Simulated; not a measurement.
# Ni4Si2O8, a composed functional: a self-consistent calculation at fixed positions

Program: an electronic-structure code (development build), plane waves with its own PAW datasets. The cell is a slab in vacuum. It was generated, and needn't be a real material.

## Input

Lengths are in Å, energies in eV and positions fractional. Keys for the starting density, mixing and convergence are left out.

```yaml
crystal:
  lattice:
    - [5.701179, 0.0, 0.0]
    - [-0.04996, -7.947212, 0.0]
    - [0.0, 0.0, 11.111352]
  atoms:
    - { symbol: Ni, position: [0.870025, 0.252394, 0.189364] }
    - { symbol: Ni, position: [0.115506, 0.500076, 0.060303] }
    - { symbol: Ni, position: [0.612021, 0.993944, 0.064138] }
    - { symbol: Ni, position: [0.357048, 0.242275, 0.199758] }
    - { symbol: Si, position: [0.64128, 0.626692, 0.187117] }
    - { symbol: Si, position: [0.097981, 0.863172, 0.196246] }
    - { symbol: O, position: [0.347827, 0.978347, 0.192692] }
    - { symbol: O, position: [0.615097, 0.738276, 0.0682] }
    - { symbol: O, position: [0.135705, 0.744548, 0.085372] }
    - { symbol: O, position: [0.858521, 0.498463, 0.189395] }
    - { symbol: O, position: [0.635455, 0.251426, 0.059859] }
    - { symbol: O, position: [0.376682, 0.493336, 0.20137] }
    - { symbol: O, position: [0.882062, 0.984679, 0.200081] }
    - { symbol: O, position: [0.12528, 0.229238, 0.063747] }
kpoints:
  mp_grid: { grid: [3, 3, 1], shift: [0.0, 0.0, 0.0] }
magnetization:
  spin_polarized: false
scf:
  occupations: { method: fermi_dirac, width: 0.1349 }
  lower_state_search: "off"
hamiltonian:
  pseudopotentials: { kind: paw }
  xc: { exchange: { pbe: 0.11, rpw86: 0.89 }, correlation: lyp }
basis:
  ecutwfc: 420
```

## Result

- Free energy: -29330.8771 eV per cell, -2095.0627 eV per atom (its zero depends on the PAW datasets)
- Energy extrapolated to zero smearing: -29330.3716 eV per cell
- Valence electrons: 128
- k-points at the start of the run: 5
- Spin: not polarised

Electrons near each atom are the smooth valence density's integral over a sphere (radii in Å: Ni 1.38, Si 1.40, O 0.95). The spheres may overlap, only waves up to 11 Å⁻¹ are summed, and the values aren't ionic charges.

| Atom | Electrons |
|---|---|
| Ni 1 | 17.56 |
| Ni 2 | 17.28 |
| Ni 3 | 17.25 |
| Ni 4 | 17.37 |
| Si 5 | 5.49 |
| Si 6 | 6.29 |
| O 7 | 5.70 |
| O 8 | 5.73 |
| O 9 | 5.78 |
| O 10 | 5.79 |
| O 11 | 5.44 |
| O 12 | 5.60 |
| O 13 | 5.78 |
| O 14 | 5.45 |

Long-wave Fourier components of the smooth valence density, as its integral over the cell times exp(-iG·r), in electrons:

| h k l | d, Å | Re | Im |
|---|---|---|---|
| 0 0 1 | 11.111 | 76.2 | -85.0 |
| 0 1 0 | 7.947 | 0.43 | -27.7 |
| 0 1 1 | 6.464 | -25.3 | -10.1 |
| 0 1 -1 | 6.464 | 25.0 | -8.49 |
| 1 0 0 | 5.701 | 1.37 | -1.29 |
| 0 0 2 | 5.556 | -8.53 | -77.9 |
| 1 0 1 | 5.072 | -0.82 | -1.08 |
| 1 0 -1 | 5.072 | 2.31 | 1.77 |
| 1 -1 0 | 4.646 | -19.5 | 17.7 |
| 1 1 0 | 4.619 | -20.7 | 14.3 |
| 0 1 2 | 4.553 | -16.4 | 19.3 |
| 0 1 -2 | 4.553 | 14.4 | 20.3 |
| 1 -1 1 | 4.287 | -15.9 | 23.6 |
| 1 -1 -1 | 4.287 | -25.4 | 12.7 |

This state isn't known to be the ground state.
